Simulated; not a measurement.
# O6Mg2Si2, PBE: a self-consistent calculation at fixed positions

Program: an electronic-structure code (development build), plane waves with its own PAW datasets. The cell is strained, with displaced atoms. It was generated, and needn't be a real material.

## Input

Lengths are in Å, energies in eV and positions fractional. Keys for the starting density, mixing and convergence are left out.

```yaml
crystal:
  lattice:
    - [2.271259, 4.017561, 0.027583]
    - [-2.348326, 4.062056, 0.034505]
    - [0.019144, -2.659315, 4.35427]
  atoms:
    - { symbol: O, position: [0.618505, 0.956996, 0.728121] }
    - { symbol: O, position: [0.251588, 0.53879, 0.720715] }
    - { symbol: O, position: [0.976215, 0.226773, 0.744387] }
    - { symbol: O, position: [0.463834, 0.016137, 0.259931] }
    - { symbol: O, position: [0.810226, 0.393513, 0.269725] }
    - { symbol: O, position: [0.061071, 0.782738, 0.294869] }
    - { symbol: Mg, position: [0.383138, 0.334053, 0.048898] }
    - { symbol: Mg, position: [0.630045, 0.649507, 0.928261] }
    - { symbol: Si, position: [0.163178, 0.17202, 0.474822] }
    - { symbol: Si, position: [0.888929, 0.817135, 0.540003] }
kpoints:
  mp_grid: { grid: [5, 5, 4], shift: [0.5, 0.5, 0.5] }
magnetization:
  spin_polarized: false
scf:
  occupations: { method: fermi_dirac, width: 0.0112 }
  lower_state_search: "off"
hamiltonian:
  pseudopotentials: { kind: paw }
  xc: pbe
basis:
  ecutwfc: 420
```

## Result

- Free energy: -8533.6124 eV per cell, -853.3612 eV per atom (its zero depends on the PAW datasets)
- Energy extrapolated to zero smearing: -8533.6124 eV per cell
- Valence electrons: 64
- k-points at the start of the run: 50
- Spin: not polarised

Electrons near each atom are the smooth valence density's integral over a sphere (radii in Å: O 0.95, Mg 1.40, Si 1.40). The spheres may overlap, only waves up to 11 Å⁻¹ are summed, and the values aren't ionic charges.

| Atom | Electrons |
|---|---|
| O 1 | 6.01 |
| O 2 | 6.08 |
| O 3 | 5.93 |
| O 4 | 5.93 |
| O 5 | 6.01 |
| O 6 | 5.97 |
| Mg 7 | 10.43 |
| Mg 8 | 10.49 |
| Si 9 | 6.82 |
| Si 10 | 7.01 |

Long-wave Fourier components of the smooth valence density, as the integral over the cell of the density times exp(-iG·r), in electrons:

| h k l | d, Å | Re | Im |
|---|---|---|---|
| 0 0 1 | 4.375 | 6.94 | 1.32 |
| 0 1 0 | 3.875 | -4.29 | -1.59 |
| 1 1 -1 | 3.844 | -3.30 | -0.34 |
| 1 0 0 | 3.812 | -6.22 | 0.96 |
| 1 1 0 | 3.463 | -6.44 | 1.14 |
| 0 1 -1 | 3.427 | -6.99 | 0.15 |
| 1 0 -1 | 3.393 | -10.5 | 1.39 |
| 0 1 1 | 2.560 | -8.41 | -3.40 |
| 1 0 1 | 2.537 | -11.6 | -0.01 |
| 1 1 -2 | 2.528 | -9.91 | -0.25 |
| 1 2 -1 | 2.346 | 7.01 | -1.13 |
| 1 -1 0 | 2.309 | 2.68 | 2.57 |
| 2 1 -1 | 2.307 | -0.26 | 2.44 |
| 1 1 1 | 2.216 | -0.53 | -1.59 |

This state isn't known to be the ground state.
